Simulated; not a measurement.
# Pd2Er2O4, PBE: a self-consistent calculation at fixed positions

Program: an electronic-structure code (development build), plane waves with its own PAW datasets. The cell is a known structure type with other elements put in, at an estimated volume. It was generated, and needn't be a real material.

## Input

Lengths are in Å, energies in eV and positions fractional. Keys for the starting density, mixing and convergence are left out.

```yaml
crystal:
  lattice:
    - [1.65127646, 2.8600932, 0.0]
    - [-1.65127646, 2.8600932, 0.0]
    - [0.0, 0.0, 12.58979225]
  atoms:
    - { symbol: Pd, position: [0.3333, 0.3334, 0.25], spin: 1.0 }
    - { symbol: Pd, position: [0.6666, 0.6667, 0.75], spin: -1.0 }
    - { symbol: Er, position: [0.0, 0.0, 0.0], spin: 3.0 }
    - { symbol: Er, position: [0.0, 0.0, 0.5], spin: -3.0 }
    - { symbol: O, position: [0.3333, 0.3334, 0.0808] }
    - { symbol: O, position: [0.6666, 0.6667, 0.5808] }
    - { symbol: O, position: [0.3333, 0.3334, 0.4192] }
    - { symbol: O, position: [0.6667, 0.6667, 0.9192] }
kpoints:
  mp_grid: { grid: [6, 6, 2], shift: [0.0, 0.0, 0.0] }
magnetization:
  spin_polarized: true
scf:
  occupations: { method: fermi_dirac }
hamiltonian:
  pseudopotentials: { kind: paw }
  xc: pbe
basis:
  ecutwfc: 420
```

## Result

- Free energy: -40395.3617 eV per cell, -5049.4202 eV per atom (its zero depends on the PAW datasets)
- Energy extrapolated to zero smearing: -40395.2961 eV per cell
- Valence electrons: 104
- k-points at the start of the run: 40
- Spin: collinear
- Total spin moment of the cell: about 0.0 μB

Electrons near each atom are the smooth valence density's integral over a sphere (radii in Å: Pd 1.40, Er 1.40, O 0.95). The spheres may overlap, only waves up to 11 Å⁻¹ are summed, and the values aren't ionic charges. The spin moments are the program's own, from other spheres that don't overlap.

| Atom | Electrons | Spin moment, μB |
|---|---|---|
| Pd 1 | 17.01 | 0.00 |
| Pd 2 | 17.01 | 0.00 |
| Er 3 | 20.41 | 2.89 |
| Er 4 | 20.41 | -2.89 |
| O 5 | 5.75 | 0.07 |
| O 6 | 5.75 | -0.07 |
| O 7 | 5.75 | -0.07 |
| O 8 | 5.75 | 0.07 |

Long-wave Fourier components of the smooth valence density, as its integral over the cell times exp(-iG·r), in electrons:

| h k l | d, Å | Re | Im |
|---|---|---|---|
| 0 0 2 | 6.295 | 18.7 | 0.00 |
| 0 0 4 | 3.147 | 45.9 | 0.00 |
| 0 1 0 | 2.860 | 8.08 | 0.01 |
| 1 0 0 | 2.860 | 8.10 | 0.00 |
| 1 1 0 | 2.860 | 8.10 | 0.00 |
| 0 1 1 | 2.789 | -26.0 | 0.01 |
| 0 1 -1 | 2.789 | 26.0 | -0.01 |
| 1 0 1 | 2.789 | -26.0 | -0.01 |
| 1 0 -1 | 2.789 | 26.0 | 0.01 |
| 1 1 1 | 2.789 | 26.0 | 0.00 |
| 1 1 -1 | 2.789 | -26.0 | 0.00 |
| 0 1 2 | 2.604 | 32.0 | 0.00 |
| 0 1 -2 | 2.604 | 32.0 | 0.00 |
| 1 0 2 | 2.604 | 32.0 | 0.00 |

This state isn't known to be the ground state. An open f shell has many self-consistent states, and a run often ends in a higher one.
